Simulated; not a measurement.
# YBr6LiCs2, a composed functional: a self-consistent calculation at fixed positions

Program: an electronic-structure code (development build), plane waves with its own PAW datasets. The cell is a known structure type with other elements put in, at an estimated volume. It was generated, and needn't be a real material.

## Input

Lengths are in Å, energies in eV and positions fractional. Keys for the starting density, mixing and convergence are left out.

```yaml
crystal:
  lattice:
    - [0.0, 5.398152, 5.398152]
    - [5.398152, 0.0, 5.398152]
    - [5.398152, 5.398152, 0.0]
  atoms:
    - { symbol: "Y", position: [0.0, 0.0, 0.0] }
    - { symbol: Br, position: [0.74954, 0.25046, 0.25046] }
    - { symbol: Br, position: [0.25046, 0.74954, 0.25046] }
    - { symbol: Br, position: [0.25046, 0.74954, 0.74954] }
    - { symbol: Br, position: [0.74954, 0.25046, 0.74954] }
    - { symbol: Br, position: [0.25046, 0.25046, 0.74954] }
    - { symbol: Br, position: [0.74954, 0.74954, 0.25046] }
    - { symbol: Li, position: [0.5, 0.5, 0.5] }
    - { symbol: Cs, position: [0.25, 0.25, 0.25] }
    - { symbol: Cs, position: [0.75, 0.75, 0.75] }
kpoints:
  mp_grid: { grid: [3, 3, 3], shift: [0.0, 0.0, 0.0] }
magnetization:
  spin_polarized: false
scf:
  occupations: { method: gaussian, width: 0.0237 }
  lower_state_search: "off"
hamiltonian:
  pseudopotentials: { kind: paw }
  xc: { exchange: { rpbe: 0.79, b88: 0.21 }, correlation: pbe }
basis:
  ecutwfc: 420
```

## Result

- Free energy: -32190.1709 eV per cell, -3219.0171 eV per atom (its zero depends on the PAW datasets)
- Energy extrapolated to zero smearing: -32190.1709 eV per cell
- Valence electrons: 74
- k-points at the start of the run: 4
- Spin: not polarised

Electrons near each atom are the smooth valence density's integral over a sphere (radii in Å: Y 1.40, Br 1.40, Li 1.40, Cs 1.40). The spheres may overlap, only waves up to 11 Å⁻¹ are summed, and the values aren't ionic charges.

| Atom | Electrons |
|---|---|
| Y 1 | 8.93 |
| Br 2 | 6.17 |
| Br 3 | 6.17 |
| Br 4 | 6.17 |
| Br 5 | 6.17 |
| Br 6 | 6.17 |
| Br 7 | 6.17 |
| Li 8 | 2.57 |
| Cs 9 | 6.70 |
| Cs 10 | 6.70 |

Long-wave Fourier components of the smooth valence density, as the integral over the cell of the density times exp(-iG·r), in electrons:

| h k l | d, Å | Re | Im |
|---|---|---|---|
| 0 0 1 | 6.233 | 6.23 | 0.00 |
| 0 1 0 | 6.233 | 6.23 | 0.00 |
| 1 0 0 | 6.233 | 6.23 | 0.00 |
| 1 1 1 | 6.233 | 6.23 | 0.00 |
| 0 1 1 | 5.398 | 9.13 | 0.00 |
| 1 0 1 | 5.398 | 9.13 | 0.00 |
| 1 1 0 | 5.398 | 9.13 | 0.00 |
| 1 2 1 | 3.817 | 9.11 | 0.00 |
| 2 1 1 | 3.817 | 9.11 | 0.00 |
| 0 1 -1 | 3.817 | 9.11 | 0.00 |
| 1 0 -1 | 3.817 | 9.11 | 0.00 |
| 1 1 2 | 3.817 | 9.11 | 0.00 |
| 1 -1 0 | 3.817 | 9.11 | 0.00 |
| 1 2 2 | 3.255 | 3.83 | 0.00 |

This state isn't known to be the ground state.
